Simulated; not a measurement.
# Ba2FeMoO6, a composed functional: a self-consistent calculation at fixed positions

Program: an electronic-structure code (development build), plane waves with its own PAW datasets. The cell is strained, with displaced atoms. It was generated, and needn't be a real material.

## Input

Lengths are in Å, energies in eV and positions fractional. Keys for the starting density, mixing and convergence are left out.

```yaml
crystal:
  lattice:
    - [0.071814, 4.045859, 4.138471]
    - [3.976474, 0.111789, 4.098496]
    - [3.922615, 3.952025, 0.165648]
  atoms:
    - { symbol: Ba, position: [0.270779, 0.226553, 0.258236] }
    - { symbol: Ba, position: [0.720736, 0.76243, 0.716748] }
    - { symbol: Fe, position: [0.556837, 0.470273, 0.454497] }
    - { symbol: Mo, position: [0.955734, 0.972909, 0.043265] }
    - { symbol: O, position: [0.714802, 0.254411, 0.249851] }
    - { symbol: O, position: [0.235531, 0.717268, 0.246134] }
    - { symbol: O, position: [0.235257, 0.782606, 0.751835] }
    - { symbol: O, position: [0.77024, 0.264781, 0.739841] }
    - { symbol: O, position: [0.278898, 0.25162, 0.75022] }
    - { symbol: O, position: [0.733796, 0.766432, 0.249673] }
kpoints:
  mp_grid: { grid: [4, 4, 4], shift: [0.0, 0.5, 0.5] }
magnetization:
  spin_polarized: false
scf:
  occupations: { method: gaussian, width: 0.0133 }
  lower_state_search: "off"
hamiltonian:
  pseudopotentials: { kind: paw }
  xc:
    exchange: { pbe: { weight: 1.0, kappa: 0.601, mu: 0.1904 } }
    correlation: pbesol
basis:
  ecutwfc: 420
```

## Result

- Free energy: -24665.0048 eV per cell, -2466.5005 eV per atom (its zero depends on the PAW datasets)
- Energy extrapolated to zero smearing: -24665.0048 eV per cell
- Valence electrons: 86
- k-points at the start of the run: 32
- Spin: not polarised

Electrons near each atom are the smooth valence density's integral over a sphere (radii in Å: Ba 1.40, Fe 1.40, Mo 1.40, O 0.95). The spheres may overlap, only waves up to 11 Å⁻¹ are summed, and the values aren't ionic charges.

| Atom | Electrons |
|---|---|
| Ba 1 | 7.51 |
| Ba 2 | 7.52 |
| Fe 3 | 16.71 |
| Mo 4 | 14.00 |
| O 5 | 5.86 |
| O 6 | 5.69 |
| O 7 | 5.70 |
| O 8 | 5.71 |
| O 9 | 5.60 |
| O 10 | 5.89 |

Long-wave Fourier components of the smooth valence density, as its integral over the cell times exp(-iG·r), in electrons:

| h k l | d, Å | Re | Im |
|---|---|---|---|
| 1 1 1 | 4.708 | 2.14 | 0.85 |
| 1 0 0 | 4.597 | -5.63 | 7.23 |
| 0 1 0 | 4.537 | -1.90 | -1.04 |
| 0 0 1 | 4.457 | -4.71 | -6.42 |
| 1 1 0 | 4.030 | 20.6 | 3.14 |
| 1 0 1 | 3.939 | 22.3 | -1.06 |
| 0 1 1 | 3.912 | 20.7 | 5.39 |
| 2 1 1 | 2.892 | 15.0 | 3.85 |
| 1 2 1 | 2.852 | 14.4 | 9.99 |
| 1 1 2 | 2.780 | 14.2 | 2.72 |
| 1 -1 0 | 2.771 | 13.5 | -6.48 |
| 1 0 -1 | 2.764 | 11.9 | -4.72 |
| 0 1 -1 | 2.747 | 14.1 | 1.13 |
| 2 2 1 | 2.477 | 1.41 | 4.36 |

This state isn't known to be the ground state.
